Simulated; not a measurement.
# SbFeCu, PBE: a self-consistent calculation at fixed positions

Program: an electronic-structure code (development build), plane waves with its own PAW datasets. The cell is a known structure type with other elements put in, then strained and with its atoms displaced. It was generated, and needn't be a real material.

## Input

Lengths are in Å, energies in eV and positions fractional. Keys for the starting density, mixing and convergence are left out.

```yaml
crystal:
  lattice:
    - [0.033101, 3.122717, 3.035174]
    - [2.909221, 0.078572, 2.989704]
    - [2.987384, 3.15541, 0.000408]
  atoms:
    - { symbol: Sb, position: [0.0274, 0.995102, 0.079937] }
    - { symbol: Fe, position: [0.496039, 0.486015, 0.522361] }
    - { symbol: Cu, position: [0.221148, 0.317797, 0.238416] }
kpoints:
  mp_grid: { grid: [5, 5, 5], shift: [0.0, 0.0, 0.5] }
magnetization:
  spin_polarized: false
scf:
  occupations: { method: fermi_dirac }
  lower_state_search: "off"
hamiltonian:
  pseudopotentials: { kind: paw }
  xc: pbe
basis:
  ecutwfc: 420
```

## Result

- Free energy: -17587.9144 eV per cell, -5862.6381 eV per atom (its zero depends on the PAW datasets)
- Energy extrapolated to zero smearing: -17587.8139 eV per cell
- Valence electrons: 50
- k-points at the start of the run: 63
- Spin: not polarised

Electrons near each atom are the smooth valence density's integral over a sphere (radii in Å: Sb 1.40, Fe 1.40, Cu 1.40). The spheres may overlap, only waves up to 11 Å⁻¹ are summed, and the values aren't ionic charges.

| Atom | Electrons |
|---|---|
| Sb 1 | 13.22 |
| Fe 2 | 15.41 |
| Cu 3 | 18.96 |

Long-wave Fourier components of the smooth valence density, as its integral over the cell times exp(-iG·r), in electrons:

| h k l | d, Å | Re | Im |
|---|---|---|---|
| 0 0 1 | 3.522 | -2.41 | -18.6 |
| 1 1 1 | 3.519 | -1.80 | 9.59 |
| 1 0 0 | 3.470 | 0.20 | -17.2 |
| 0 1 0 | 3.400 | -8.79 | -14.7 |
| 1 0 1 | 3.098 | 4.36 | -10.7 |
| 1 1 0 | 3.012 | 6.02 | 3.60 |
| 0 1 1 | 2.930 | 5.47 | 0.50 |
| 2 1 1 | 2.176 | 25.6 | -4.57 |
| 1 1 2 | 2.169 | 23.6 | -8.51 |
| 0 1 -1 | 2.143 | 24.7 | -0.48 |
| 1 0 -1 | 2.117 | 26.5 | 4.77 |
| 1 -1 0 | 2.090 | 24.4 | 4.91 |
| 1 2 1 | 2.084 | 23.4 | -9.54 |
| 2 1 2 | 1.878 | -5.54 | -14.8 |

This state isn't known to be the ground state.
